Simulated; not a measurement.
# NaCoZr2F11, a composed functional: a self-consistent calculation at fixed positions

Program: an electronic-structure code (development build), plane waves with its own PAW datasets. The cell is a known structure type with other elements put in, then strained and with its atoms displaced. It was generated, and needn't be a real material.

## Input

Lengths are in Å, energies in eV and positions fractional. Keys for the starting density, mixing and convergence are left out.

```yaml
crystal:
  lattice:
    - [4.584179, 3.577141, -0.049079]
    - [4.53448, -3.510159, -0.065097]
    - [3.515, 0.008702, -7.029011]
  atoms:
    - { symbol: Na, position: [0.006585, 0.979056, 0.024324] }
    - { symbol: Co, position: [0.005919, 0.00476, 0.503091] }
    - { symbol: Zr, position: [0.512496, 0.494999, 0.754892] }
    - { symbol: Zr, position: [0.484079, 0.525755, 0.220389] }
    - { symbol: F, position: [0.483552, 0.516171, 0.506251] }
    - { symbol: F, position: [0.353634, 0.665377, 0.006888] }
    - { symbol: F, position: [0.631953, 0.340812, 0.986653] }
    - { symbol: F, position: [0.275127, 0.222707, 0.346816] }
    - { symbol: F, position: [0.747369, 0.747384, 0.645407] }
    - { symbol: F, position: [0.237233, 0.261967, 0.882217] }
    - { symbol: F, position: [0.765351, 0.735397, 0.112375] }
    - { symbol: F, position: [0.23245, 0.80009, 0.685098] }
    - { symbol: F, position: [0.217414, 0.77973, 0.309626] }
    - { symbol: F, position: [0.750358, 0.1966, 0.310444] }
    - { symbol: F, position: [0.795672, 0.218695, 0.709196] }
kpoints:
  mp_grid: { grid: [4, 4, 3], shift: [0.5, 0.0, 0.0] }
magnetization:
  spin_polarized: false
scf:
  occupations: { method: fermi_dirac }
  lower_state_search: "off"
hamiltonian:
  pseudopotentials: { kind: paw }
  xc: { exchange: { b88: 0.87, rpw86: 0.13 }, correlation: pbe }
basis:
  ecutwfc: 420
```

## Result

- Free energy: -23959.1234 eV per cell, -1597.2749 eV per atom (its zero depends on the PAW datasets)
- Energy extrapolated to zero smearing: -23959.0089 eV per cell
- Valence electrons: 127
- k-points at the start of the run: 24
- Spin: not polarised

Electrons near each atom are the smooth valence density's integral over a sphere (radii in Å: Na 1.40, Co 1.39, Zr 1.40, F 0.96). The spheres may overlap, only waves up to 11 Å⁻¹ are summed, and the values aren't ionic charges.

| Atom | Electrons |
|---|---|
| Na 1 | 8.51 |
| Co 2 | 16.04 |
| Zr 3 | 10.44 |
| Zr 4 | 10.37 |
| F 5 | 6.78 |
| F 6 | 6.81 |
| F 7 | 6.79 |
| F 8 | 6.72 |
| F 9 | 6.74 |
| F 10 | 6.73 |
| F 11 | 6.74 |
| F 12 | 6.70 |
| F 13 | 6.75 |
| F 14 | 6.68 |
| F 15 | 6.72 |

Long-wave Fourier components of the smooth valence density, as its integral over the cell times exp(-iG·r), in electrons:

| h k l | d, Å | Re | Im |
|---|---|---|---|
| 0 0 1 | 6.984 | -5.89 | -0.05 |
| 1 0 0 | 5.375 | -5.87 | -2.14 |
| 0 1 0 | 5.295 | -1.56 | 2.54 |
| 1 0 1 | 5.056 | -14.3 | 1.51 |
| 0 1 1 | 5.015 | -11.7 | -2.46 |
| 1 1 1 | 4.517 | -5.90 | 2.01 |
| 1 1 0 | 4.052 | 54.0 | -0.74 |
| 1 0 -1 | 3.750 | -5.98 | 0.65 |
| 0 1 -1 | 3.712 | -12.9 | 2.38 |
| 1 1 2 | 3.578 | 6.13 | -3.23 |
| 1 -1 0 | 3.543 | 37.0 | -1.45 |
| 0 0 2 | 3.492 | 4.71 | -3.90 |
| 1 0 2 | 3.438 | 36.4 | -3.54 |
| 0 1 2 | 3.433 | 41.5 | 3.22 |

This state isn't known to be the ground state.
